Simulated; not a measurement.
# S6O24Zn6, a composed functional: a self-consistent calculation at fixed positions

Program: an electronic-structure code (development build), plane waves with its own PAW datasets. The cell is a slab in vacuum. It was generated, and needn't be a real material.

## Input

Lengths are in Å, energies in eV and positions fractional. Keys for the starting density, mixing and convergence are left out.

```yaml
crystal:
  lattice:
    - [5.081392, 0.0, 0.0]
    - [-2.367989, 4.406003, 0.0]
    - [0.0, 0.0, 41.59927922]
  atoms:
    - { symbol: S, position: [0.145422, 0.86373, 0.22982038] }
    - { symbol: S, position: [0.472309, 0.532655, 0.33545514] }
    - { symbol: S, position: [0.803175, 0.227516, 0.44115933] }
    - { symbol: S, position: [0.137573, 0.912204, 0.54542016] }
    - { symbol: S, position: [0.475509, 0.587382, 0.65210364] }
    - { symbol: S, position: [0.783594, 0.267893, 0.75966593] }
    - { symbol: O, position: [0.980581, 0.526198, 0.2169215] }
    - { symbol: O, position: [0.322365, 0.216465, 0.32281844] }
    - { symbol: O, position: [0.647186, 0.905866, 0.42851349] }
    - { symbol: O, position: [0.974847, 0.586845, 0.5338477] }
    - { symbol: O, position: [0.298594, 0.27091, 0.6389645] }
    - { symbol: O, position: [0.638996, 0.95979, 0.7450003] }
    - { symbol: O, position: [0.160672, 0.869747, 0.2674263] }
    - { symbol: O, position: [0.475232, 0.546738, 0.37268744] }
    - { symbol: O, position: [0.806707, 0.235362, 0.48099881] }
    - { symbol: O, position: [0.139591, 0.898425, 0.5841424] }
    - { symbol: O, position: [0.466454, 0.593128, 0.6910771] }
    - { symbol: O, position: [0.794232, 0.279483, 0.79566954] }
    - { symbol: O, position: [0.47504, 0.021685, 0.21685481] }
    - { symbol: O, position: [0.787262, 0.69088, 0.32267136] }
    - { symbol: O, position: [0.117454, 0.373236, 0.42755612] }
    - { symbol: O, position: [0.454797, 0.056703, 0.53503528] }
    - { symbol: O, position: [0.785037, 0.758935, 0.63975287] }
    - { symbol: O, position: [0.113125, 0.426369, 0.74509713] }
    - { symbol: O, position: [0.978851, 0.025438, 0.21829177] }
    - { symbol: O, position: [0.307875, 0.697451, 0.32411746] }
    - { symbol: O, position: [0.640216, 0.3617, 0.42877293] }
    - { symbol: O, position: [0.962085, 0.058221, 0.53387968] }
    - { symbol: O, position: [0.308755, 0.750357, 0.63927236] }
    - { symbol: O, position: [0.630516, 0.430726, 0.74425578] }
    - { symbol: Zn, position: [0.806657, 0.176193, 0.20433046] }
    - { symbol: Zn, position: [0.155519, 0.870846, 0.30795183] }
    - { symbol: Zn, position: [0.47446, 0.55918, 0.41398215] }
    - { symbol: Zn, position: [0.803698, 0.230578, 0.52032397] }
    - { symbol: Zn, position: [0.132666, 0.916618, 0.62562164] }
    - { symbol: Zn, position: [0.467509, 0.604206, 0.73268515] }
kpoints:
  mp_grid: { grid: [4, 4, 1], shift: [0.5, 0.5, 0.0] }
magnetization:
  spin_polarized: false
scf:
  occupations: { method: fermi_dirac }
  lower_state_search: "off"
hamiltonian:
  pseudopotentials: { kind: paw }
  xc: { exchange: rpw86, correlation: none }
efield:
  axis: 3
  dipole_correction: true
basis:
  ecutwfc: 420
```

## Result

- Free energy: -38774.7342 eV per cell, -1077.0760 eV per atom (its zero depends on the PAW datasets)
- Energy extrapolated to zero smearing: -38774.6442 eV per cell
- Valence electrons: 252
- k-points at the start of the run: 8
- Spin: not polarised

Electrons near each atom are the smooth valence density's integral over a sphere (radii in Å: S 1.32, O 0.95, Zn 1.40). The spheres may overlap, only waves up to 11 Å⁻¹ are summed, and the values aren't ionic charges.

| Atom | Electrons |
|---|---|
| S 1 | 8.67 |
| S 2 | 9.42 |
| S 3 | 9.49 |
| S 4 | 9.30 |
| S 5 | 9.07 |
| S 6 | 9.24 |
| O 7 | 5.98 |
| O 8 | 6.10 |
| O 9 | 6.08 |
| O 10 | 6.06 |
| O 11 | 6.06 |
| O 12 | 6.09 |
| O 13 | 5.95 |
| O 14 | 5.95 |
| O 15 | 5.89 |
| O 16 | 5.88 |
| O 17 | 5.85 |
| O 18 | 5.76 |
| O 19 | 6.04 |
| O 20 | 6.00 |
| O 21 | 6.03 |
| O 22 | 6.07 |
| O 23 | 6.08 |
| O 24 | 5.93 |
| O 25 | 6.19 |
| O 26 | 6.17 |
| O 27 | 6.22 |
| O 28 | 6.22 |
| O 29 | 6.12 |
| O 30 | 6.17 |
| Zn 31 | 14.82 |
| Zn 32 | 14.69 |
| Zn 33 | 14.22 |
| Zn 34 | 15.18 |
| Zn 35 | 14.68 |
| Zn 36 | 14.94 |

Long-wave Fourier components of the smooth valence density, as its integral over the cell times exp(-iG·r), in electrons:

| h k l | d, Å | Re | Im |
|---|---|---|---|
| 0 0 1 | 41.599 | -116 | -10.1 |
| 0 0 2 | 20.800 | -48.0 | -8.24 |
| 0 0 3 | 13.866 | 13.1 | 4.29 |
| 0 0 4 | 10.400 | 34.3 | 12.1 |
| 0 0 5 | 8.320 | 14.7 | 8.22 |
| 0 0 6 | 6.933 | -15.7 | -11.4 |
| 0 0 7 | 5.943 | -25.1 | -23.8 |
| 0 0 8 | 5.200 | -3.99 | -9.04 |
| 0 0 9 | 4.622 | 37.8 | 101 |
| 1 0 0 | 4.476 | -2.45 | 0.12 |
| 1 0 1 | 4.450 | -3.32 | -10.3 |
| 1 0 -1 | 4.450 | 10.1 | 19.6 |
| 0 1 0 | 4.406 | 1.26 | 4.47 |
| 0 1 1 | 4.381 | 2.11 | -21.0 |

This state isn't known to be the ground state.
